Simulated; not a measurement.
# K, a composed functional: a self-consistent calculation at fixed positions

Program: an electronic-structure code (development build), plane waves with its own PAW datasets. The cell is a known structure type with other elements put in, at an estimated volume. It was generated, and needn't be a real material.

## Input

Lengths are in Å, energies in eV and positions fractional. Keys for the starting density, mixing and convergence are left out.

```yaml
crystal:
  lattice:
    - [-2.230436, 2.230436, 2.230436]
    - [2.230436, -2.230436, 2.230436]
    - [2.230436, 2.230436, -2.230436]
  atoms:
    - { symbol: K, position: [0.0, 0.0, 0.0] }
kpoints:
  mp_grid: { grid: [6, 6, 6], shift: [0.0, 0.0, 0.0] }
magnetization:
  spin_polarized: false
scf:
  occupations: { method: tetrahedron }
  lower_state_search: "off"
hamiltonian:
  pseudopotentials: { kind: paw }
  xc:
    exchange: { pbe: { weight: 1.0, kappa: 1.002, mu: 0.238 } }
    correlation: pbe
basis:
  ecutwfc: 420
```

## Result

- Free energy: -1543.8545 eV per cell, -1543.8545 eV per atom (its zero depends on the PAW datasets)
- Valence electrons: 9
- k-points at the start of the run: 16
- Spin: not polarised

Electrons near each atom are the smooth valence density's integral over a sphere (radii in Å: K 1.40). The spheres may overlap, only waves up to 11 Å⁻¹ are summed, and the values aren't ionic charges.

| Atom | Electrons |
|---|---|
| K 1 | 7.86 |

Long-wave Fourier components of the smooth valence density, as its integral over the cell times exp(-iG·r), in electrons:

| h k l | d, Å | Re | Im |
|---|---|---|---|
| 0 0 1 | 3.154 | 5.23 | 0.00 |
| 0 1 0 | 3.154 | 5.23 | 0.00 |
| 0 1 -1 | 3.154 | 5.23 | 0.00 |
| 1 0 0 | 3.154 | 5.23 | 0.00 |
| 1 0 -1 | 3.154 | 5.23 | 0.00 |
| 1 -1 0 | 3.154 | 5.23 | 0.00 |
| 1 1 -1 | 2.230 | 3.57 | 0.00 |
| 1 -1 1 | 2.230 | 3.57 | 0.00 |
| 1 -1 -1 | 2.230 | 3.57 | 0.00 |
| 0 1 1 | 1.821 | 2.43 | 0.00 |
| 0 1 -2 | 1.821 | 2.43 | 0.00 |
| 1 0 1 | 1.821 | 2.43 | 0.00 |
| 1 0 -2 | 1.821 | 2.43 | 0.00 |
| 1 -2 0 | 1.821 | 2.43 | 0.00 |

This state isn't known to be the ground state.
